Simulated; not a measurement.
# HgTl, a composed functional: a self-consistent calculation at fixed positions

Program: an electronic-structure code (development build), plane waves with its own PAW datasets. The cell is a known structure type with other elements put in, at an estimated volume. It was generated, and needn't be a real material.

## Input

Lengths are in Å, energies in eV and positions fractional. Keys for the starting density, mixing and convergence are left out.

```yaml
crystal:
  lattice:
    - [0.0, 3.108707, 3.108707]
    - [3.108707, 0.0, 3.108707]
    - [3.108707, 3.108707, 0.0]
  atoms:
    - { symbol: Hg, position: [0.25, 0.25, 0.25] }
    - { symbol: Tl, position: [0.0, 0.0, 0.0] }
kpoints:
  mp_grid: { grid: [5, 5, 5], shift: [0.0, 0.0, 0.0] }
magnetization:
  spin_polarized: false
scf:
  occupations: { method: fermi_dirac }
  lower_state_search: "off"
hamiltonian:
  pseudopotentials: { kind: paw }
  xc:
    exchange: { pbe: { weight: 1.0, kappa: 1.216, mu: 0.1013 } }
    correlation: lyp
basis:
  ecutwfc: 420
```

## Result

- Free energy: -24827.0389 eV per cell, -12413.5195 eV per atom (its zero depends on the PAW datasets)
- Energy extrapolated to zero smearing: -24827.0106 eV per cell
- Valence electrons: 33
- k-points at the start of the run: 10
- Spin: not polarised

Electrons near each atom are the smooth valence density's integral over a sphere (radii in Å: Hg 1.40, Tl 1.40). The spheres may overlap, only waves up to 11 Å⁻¹ are summed, and the values aren't ionic charges.

| Atom | Electrons |
|---|---|
| Hg 1 | 18.75 |
| Tl 2 | 11.45 |

Long-wave Fourier components of the smooth valence density, as its integral over the cell times exp(-iG·r), in electrons:

| h k l | d, Å | Re | Im |
|---|---|---|---|
| 1 1 1 | 3.590 | 8.13 | 14.2 |
| 0 0 1 | 3.590 | 8.13 | -14.2 |
| 0 1 0 | 3.590 | 8.13 | -14.2 |
| 1 0 0 | 3.590 | 8.13 | -14.2 |
| 0 1 1 | 3.109 | -5.69 | 0.00 |
| 1 0 1 | 3.109 | -5.69 | 0.00 |
| 1 1 0 | 3.109 | -5.69 | 0.00 |
| 1 2 1 | 2.198 | 13.4 | 0.00 |
| 2 1 1 | 2.198 | 13.4 | 0.00 |
| 0 1 -1 | 2.198 | 13.4 | 0.00 |
| 1 0 -1 | 2.198 | 13.4 | 0.00 |
| 1 1 2 | 2.198 | 13.4 | 0.00 |
| 1 -1 0 | 2.198 | 13.4 | 0.00 |
| 0 2 1 | 1.875 | 3.31 | 6.93 |

This state isn't known to be the ground state.
